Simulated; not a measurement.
# Pd6In2, PBE with spin-orbit coupling: a self-consistent calculation at fixed positions

Program: an electronic-structure code (development build), plane waves with its own PAW datasets. The cell is a known structure type with other elements put in, at an estimated volume. It was generated, and needn't be a real material.

## Input

Lengths are in Å, energies in eV and positions fractional. Keys for the starting density, mixing and convergence are left out.

```yaml
crystal:
  lattice:
    - [5.508467, 0.0, 0.0]
    - [0.0, 4.458251, 0.0]
    - [0.0, 0.0, 4.854665]
  atoms:
    - { symbol: Pd, position: [0.0, 0.5, 0.67], spin: 1, spin_axis: [0.0, 0.0, 1.0] }
    - { symbol: Pd, position: [0.5, 0.0, 0.33], spin: 1, spin_axis: [0.0, 0.0, 1.0] }
    - { symbol: In, position: [0.0, 0.0, 0.33] }
    - { symbol: In, position: [0.5, 0.5, 0.67] }
    - { symbol: Pd, position: [0.25, 0.0, 0.833], spin: 1, spin_axis: [0.0, 0.0, 1.0] }
    - { symbol: Pd, position: [0.75, 0.0, 0.833], spin: 1, spin_axis: [0.0, 0.0, 1.0] }
    - { symbol: Pd, position: [0.75, 0.5, 0.167], spin: 1, spin_axis: [0.0, 0.0, 1.0] }
    - { symbol: Pd, position: [0.25, 0.5, 0.167], spin: 1, spin_axis: [0.0, 0.0, 1.0] }
kpoints:
  mp_grid: { grid: [3, 4, 4], shift: [0.5, 0.0, 0.0] }
magnetization:
  noncollinear: true
  spin_orbit: true
scf:
  occupations: { method: cold, width: 0.2607 }
hamiltonian:
  pseudopotentials: { kind: paw_fr }
  xc: pbe
basis:
  ecutwfc: 420
```

## Result

- Free energy: -53051.7313 eV per cell, -6631.4664 eV per atom (its zero depends on the PAW datasets)
- Energy extrapolated to zero smearing: -53051.7697 eV per cell
- Valence electrons: 134
- k-points at the start of the run: 18
- Spin: spinor wavefunctions, with every site's spin moment under 0.01 μB

Electrons near each atom are the smooth valence density's integral over a sphere (radii in Å: Pd 1.40, In 1.40). The spheres may overlap, only waves up to 11 Å⁻¹ are summed, and the values aren't ionic charges.

| Atom | Electrons |
|---|---|
| Pd 1 | 17.50 |
| Pd 2 | 17.50 |
| In 3 | 11.75 |
| In 4 | 11.75 |
| Pd 5 | 17.49 |
| Pd 6 | 17.49 |
| Pd 7 | 17.49 |
| Pd 8 | 17.49 |

Long-wave Fourier components of the smooth valence density, as the integral over the cell of the density times exp(-iG·r), in electrons:

| h k l | d, Å | Re | Im |
|---|---|---|---|
| 0 0 1 | 4.855 | 5.67 | 0.00 |
| 1 0 1 | 3.642 | 0.00 | 7.93 |
| 1 0 -1 | 3.642 | 0.00 | -7.93 |
| 1 1 0 | 3.466 | -8.91 | 0.00 |
| 1 -1 0 | 3.466 | -8.91 | 0.00 |
| 0 1 1 | 3.284 | 0.00 | 7.16 |
| 0 1 -1 | 3.284 | 0.00 | -7.16 |
| 1 1 1 | 2.821 | 3.83 | 0.00 |
| 1 1 -1 | 2.821 | 3.83 | 0.00 |
| 1 -1 1 | 2.821 | 3.83 | 0.00 |
| 1 -1 -1 | 2.821 | 3.83 | 0.00 |
| 2 0 0 | 2.754 | -7.73 | 0.00 |
| 0 0 2 | 2.427 | -35.9 | 0.00 |
| 2 0 1 | 2.396 | -33.5 | 0.00 |

This state isn't known to be the ground state.
